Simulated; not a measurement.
# NH3, PBE: a self-consistent calculation at fixed positions

Program: an electronic-structure code (development build), plane waves with its own PAW datasets. The system is an isolated atom, molecule or cluster in a periodic box.

## Input

Lengths are in Å, energies in eV and positions fractional. Keys for the starting density, mixing and convergence are left out.

```yaml
crystal:
  lattice:
    - [11.355714, 0.0, 0.0]
    - [0.0, 11.499007, 0.0]
    - [0.0, 0.0, 10.827086]
  atoms:
    - { symbol: "N", position: [0.52289372, 0.502746183, 0.483749433] }
    - { symbol: H, position: [0.434911337, 0.475480397, 0.456145716] }
    - { symbol: H, position: [0.565088663, 0.429491765, 0.518936439] }
    - { symbol: H, position: [0.512049711, 0.570508235, 0.543854284] }
kpoints:
  mp_grid: { grid: [1, 1, 1], shift: [0.0, 0.0, 0.0] }
magnetization:
  spin_polarized: false
scf:
  occupations: { method: fermi_dirac }
  lower_state_search: "off"
hamiltonian:
  pseudopotentials: { kind: paw }
  xc: pbe
basis:
  ecutwfc: 420
```

## Result

- Free energy: -432.4876 eV per cell, -108.1219 eV per atom (its zero depends on the PAW datasets)
- Energy extrapolated to zero smearing: -432.4876 eV per cell
- Valence electrons: 8
- k-points at the start of the run: 1
- Spin: not polarised

Electrons near each atom are the smooth valence density's integral over a sphere (radii in Å: N 1.02, H 0.66). The spheres may overlap, only waves up to 11 Å⁻¹ are summed, and the values aren't ionic charges.

| Atom | Electrons |
|---|---|
| N 1 | 5.33 |
| H 2 | 0.84 |
| H 3 | 0.91 |
| H 4 | 0.95 |

Long-wave Fourier components of the smooth valence density, as its integral over the cell times exp(-iG·r), in electrons:

| h k l | d, Å | Re | Im |
|---|---|---|---|
| 0 1 0 | 11.499 | -7.60 | -0.02 |
| 1 0 0 | 11.356 | -7.55 | 0.84 |
| 0 0 1 | 10.827 | -7.59 | -0.49 |
| 1 1 0 | 8.080 | 7.21 | -0.80 |
| 1 -1 0 | 8.080 | 7.16 | -0.78 |
| 0 1 1 | 7.883 | 7.18 | 0.52 |
| 0 1 -1 | 7.883 | 7.26 | -0.47 |
| 1 0 1 | 7.836 | 7.17 | -0.36 |
| 1 0 -1 | 7.836 | 7.19 | -1.26 |
| 1 1 1 | 6.476 | -6.81 | 0.32 |
| 1 1 -1 | 6.476 | -6.90 | 1.19 |
| 1 -1 1 | 6.476 | -6.84 | 0.27 |
| 1 -1 -1 | 6.476 | -6.77 | 1.23 |
| 0 2 0 | 5.750 | 6.54 | 0.03 |

This state isn't known to be the ground state.
